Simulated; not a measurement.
# Bi2Ca4, PBE: a self-consistent calculation at fixed positions

Program: an electronic-structure code (development build), plane waves with its own PAW datasets. The cell is a known structure type with other elements put in, then strained and with its atoms displaced. It was generated, and needn't be a real material.

## Input

Lengths are in Å, energies in eV and positions fractional. Keys for the starting density, mixing and convergence are left out.

```yaml
crystal:
  lattice:
    - [0.067832, 4.733206, 0.060493]
    - [4.615985, 0.067832, -0.016285]
    - [2.370364, 2.294817, -8.425895]
  atoms:
    - { symbol: Bi, position: [0.099217, 0.120565, 0.74006] }
    - { symbol: Ca, position: [0.686249, 0.664951, 0.672407] }
    - { symbol: Ca, position: [0.370973, 0.343881, 0.361649] }
    - { symbol: Ca, position: [0.474022, 0.967344, 0.029338] }
    - { symbol: Ca, position: [0.062522, 0.507148, 0.998418] }
    - { symbol: Bi, position: [0.903244, 0.898342, 0.311009] }
kpoints:
  mp_grid: { grid: [4, 4, 2], shift: [0.5, 0.0, 0.0] }
magnetization:
  spin_polarized: false
scf:
  occupations: { method: cold, width: 0.0314 }
  lower_state_search: "off"
hamiltonian:
  pseudopotentials: { kind: paw }
  xc: pbe
basis:
  ecutwfc: 420
```

## Result

- Free energy: -32064.4615 eV per cell, -5344.0769 eV per atom (its zero depends on the PAW datasets)
- Energy extrapolated to zero smearing: -32064.4615 eV per cell
- Valence electrons: 70
- k-points at the start of the run: 16
- Spin: not polarised

Electrons near each atom are the smooth valence density's integral over a sphere (radii in Å: Bi 1.40, Ca 1.40). The spheres may overlap, only waves up to 11 Å⁻¹ are summed, and the values aren't ionic charges.

| Atom | Electrons |
|---|---|
| Bi 1 | 13.05 |
| Ca 2 | 8.44 |
| Ca 3 | 8.41 |
| Ca 4 | 8.49 |
| Ca 5 | 8.51 |
| Bi 6 | 13.03 |

Long-wave Fourier components of the smooth valence density, as its integral over the cell times exp(-iG·r), in electrons:

| h k l | d, Å | Re | Im |
|---|---|---|---|
| 0 0 1 | 8.446 | 1.94 | 0.47 |
| 1 0 0 | 4.586 | 9.84 | -2.70 |
| 1 0 1 | 4.526 | 2.31 | -2.36 |
| 0 1 1 | 4.460 | 3.91 | -1.04 |
| 0 1 0 | 4.443 | 8.87 | 1.02 |
| 0 0 2 | 4.223 | -9.72 | 4.80 |
| 1 0 -1 | 3.668 | -1.52 | -7.86 |
| 0 1 2 | 3.582 | -5.05 | 2.94 |
| 1 0 2 | 3.577 | -6.50 | 0.24 |
| 0 1 -1 | 3.556 | -2.81 | 2.21 |
| 1 1 1 | 3.352 | 15.4 | -5.91 |
| 1 -1 0 | 3.256 | 17.5 | 1.31 |
| 1 1 0 | 3.130 | -11.0 | 1.05 |
| 1 1 2 | 3.103 | -27.9 | 9.54 |

This state isn't known to be the ground state.
